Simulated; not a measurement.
# CrH4, PBE: a self-consistent calculation at fixed positions

Program: an electronic-structure code (development build), plane waves with its own PAW datasets. The system is an isolated atom, molecule or cluster in a periodic box.

## Input

Lengths are in Å, energies in eV and positions fractional. Keys for the starting density, mixing and convergence are left out.

```yaml
crystal:
  lattice:
    - [11.529501, 0.0, 0.0]
    - [0.0, 11.563393, 0.0]
    - [0.0, 0.0, 11.605601]
  atoms:
    - { symbol: Cr, position: [0.521272696, 0.477876882, 0.523054845], spin: 3 }
    - { symbol: H, position: [0.391846159, 0.407639307, 0.49855586] }
    - { symbol: H, position: [0.608153841, 0.390697668, 0.610723224] }
    - { symbol: H, position: [0.495861319, 0.609302332, 0.599505363] }
    - { symbol: H, position: [0.602952864, 0.500846201, 0.389276776] }
kpoints:
  mp_grid: { grid: [1, 1, 1], shift: [0.0, 0.0, 0.0] }
magnetization:
  spin_polarized: true
scf:
  occupations: { method: fermi_dirac }
hamiltonian:
  pseudopotentials: { kind: paw }
  xc: pbe
basis:
  ecutwfc: 420
```

## Result

- Free energy: -3436.2352 eV per cell, -687.2470 eV per atom (its zero depends on the PAW datasets)
- Energy extrapolated to zero smearing: -3436.2351 eV per cell
- Valence electrons: 18
- k-points at the start of the run: 1
- Spin: collinear
- Total spin moment of the cell: about 2.0 μB

Electrons near each atom are the smooth valence density's integral over a sphere (radii in Å: Cr 1.40, H 0.66). The spheres may overlap, only waves up to 11 Å⁻¹ are summed, and the values aren't ionic charges. The spin moments are the program's own, from other spheres that don't overlap.

| Atom | Electrons | Spin moment, μB |
|---|---|---|
| Cr 1 | 13.04 | 1.94 |
| H 2 | 0.62 | -0.10 |
| H 3 | 0.61 | -0.11 |
| H 4 | 0.60 | -0.12 |
| H 5 | 0.59 | -0.14 |

Long-wave Fourier components of the smooth valence density, as its integral over the cell times exp(-iG·r), in electrons:

| h k l | d, Å | Re | Im |
|---|---|---|---|
| 0 0 1 | 11.606 | -16.6 | 2.52 |
| 0 1 0 | 11.563 | -16.6 | -2.41 |
| 1 0 0 | 11.530 | -16.6 | 2.38 |
| 0 1 1 | 8.191 | 15.7 | 0.15 |
| 0 1 -1 | 8.191 | 15.1 | 4.43 |
| 1 0 1 | 8.179 | 15.2 | -4.41 |
| 1 0 -1 | 8.179 | 15.7 | 0.43 |
| 1 1 0 | 8.165 | 15.7 | -0.21 |
| 1 -1 0 | 8.165 | 15.1 | -4.29 |
| 1 1 1 | 6.678 | -14.6 | 2.33 |
| 1 1 -1 | 6.678 | -14.6 | -2.45 |
| 1 -1 1 | 6.678 | -13.8 | 5.65 |
| 1 -1 -1 | 6.678 | -14.5 | 2.12 |
| 0 0 2 | 5.803 | 13.2 | -4.37 |

This state isn't known to be the ground state.
